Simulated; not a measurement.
# GeCs2F6V, a composed functional: a self-consistent calculation at fixed positions

Program: an electronic-structure code (development build), plane waves with its own PAW datasets. The cell is a known structure type with other elements put in, at an estimated volume. It was generated, and needn't be a real material.

## Input

Lengths are in Å, energies in eV and positions fractional. Keys for the starting density, mixing and convergence are left out.

```yaml
crystal:
  lattice:
    - [3.10798515, 5.38318578, 0.0]
    - [-3.10798515, 5.38318578, 0.0]
    - [0.0, 0.0, 5.05911731]
  atoms:
    - { symbol: Ge, position: [0.0, 0.0, 0.5] }
    - { symbol: Cs, position: [0.3333, 0.3333, 0.2699] }
    - { symbol: Cs, position: [0.6666, 0.6667, 0.7301] }
    - { symbol: F, position: [0.1388, 0.1392, 0.7618] }
    - { symbol: F, position: [0.722, 0.1388, 0.7618] }
    - { symbol: F, position: [0.1392, 0.722, 0.7618] }
    - { symbol: F, position: [0.278, 0.8608, 0.2382] }
    - { symbol: F, position: [0.8608, 0.8612, 0.2382] }
    - { symbol: F, position: [0.8612, 0.278, 0.2382] }
    - { symbol: V, position: [0.0, 0.0, 0.0] }
kpoints:
  mp_grid: { grid: [4, 4, 4], shift: [0.0, 0.0, 0.0] }
magnetization:
  spin_polarized: false
scf:
  occupations: { method: gaussian, width: 0.1226 }
  lower_state_search: "off"
hamiltonian:
  pseudopotentials: { kind: paw }
  xc: { exchange: { rpbe: 0.31, b88: 0.69 }, correlation: pbe }
basis:
  ecutwfc: 420
```

## Result

- Free energy: -23463.6446 eV per cell, -2346.3645 eV per atom (its zero depends on the PAW datasets)
- Energy extrapolated to zero smearing: -23463.5679 eV per cell
- Valence electrons: 87
- k-points at the start of the run: 24
- Spin: not polarised

Electrons near each atom are the smooth valence density's integral over a sphere (radii in Å: Ge 1.40, Cs 1.40, F 0.96, V 1.40). The spheres may overlap, only waves up to 11 Å⁻¹ are summed, and the values aren't ionic charges.

| Atom | Electrons |
|---|---|
| Ge 1 | 13.71 |
| Cs 2 | 6.72 |
| Cs 3 | 6.72 |
| F 4 | 6.78 |
| F 5 | 6.78 |
| F 6 | 6.78 |
| F 7 | 6.78 |
| F 8 | 6.78 |
| F 9 | 6.78 |
| V 10 | 13.64 |

Long-wave Fourier components of the smooth valence density, as its integral over the cell times exp(-iG·r), in electrons:

| h k l | d, Å | Re | Im |
|---|---|---|---|
| 0 1 0 | 5.383 | 31.5 | 0.00 |
| 1 0 0 | 5.383 | 31.5 | 0.00 |
| 1 1 0 | 5.383 | 31.5 | 0.00 |
| 0 0 1 | 5.059 | 0.37 | 0.00 |
| 0 1 1 | 3.687 | -0.32 | 0.00 |
| 0 1 -1 | 3.687 | 1.04 | 0.00 |
| 1 0 1 | 3.687 | -0.32 | 0.00 |
| 1 0 -1 | 3.687 | 1.04 | 0.00 |
| 1 1 1 | 3.687 | 1.04 | 0.00 |
| 1 1 -1 | 3.687 | -0.32 | 0.00 |
| 1 -1 0 | 3.108 | 16.7 | 0.05 |
| 1 2 0 | 3.108 | 16.7 | 0.05 |
| 2 1 0 | 3.108 | 16.7 | -0.05 |
| 0 2 0 | 2.692 | 1.22 | 0.00 |

This state isn't known to be the ground state.
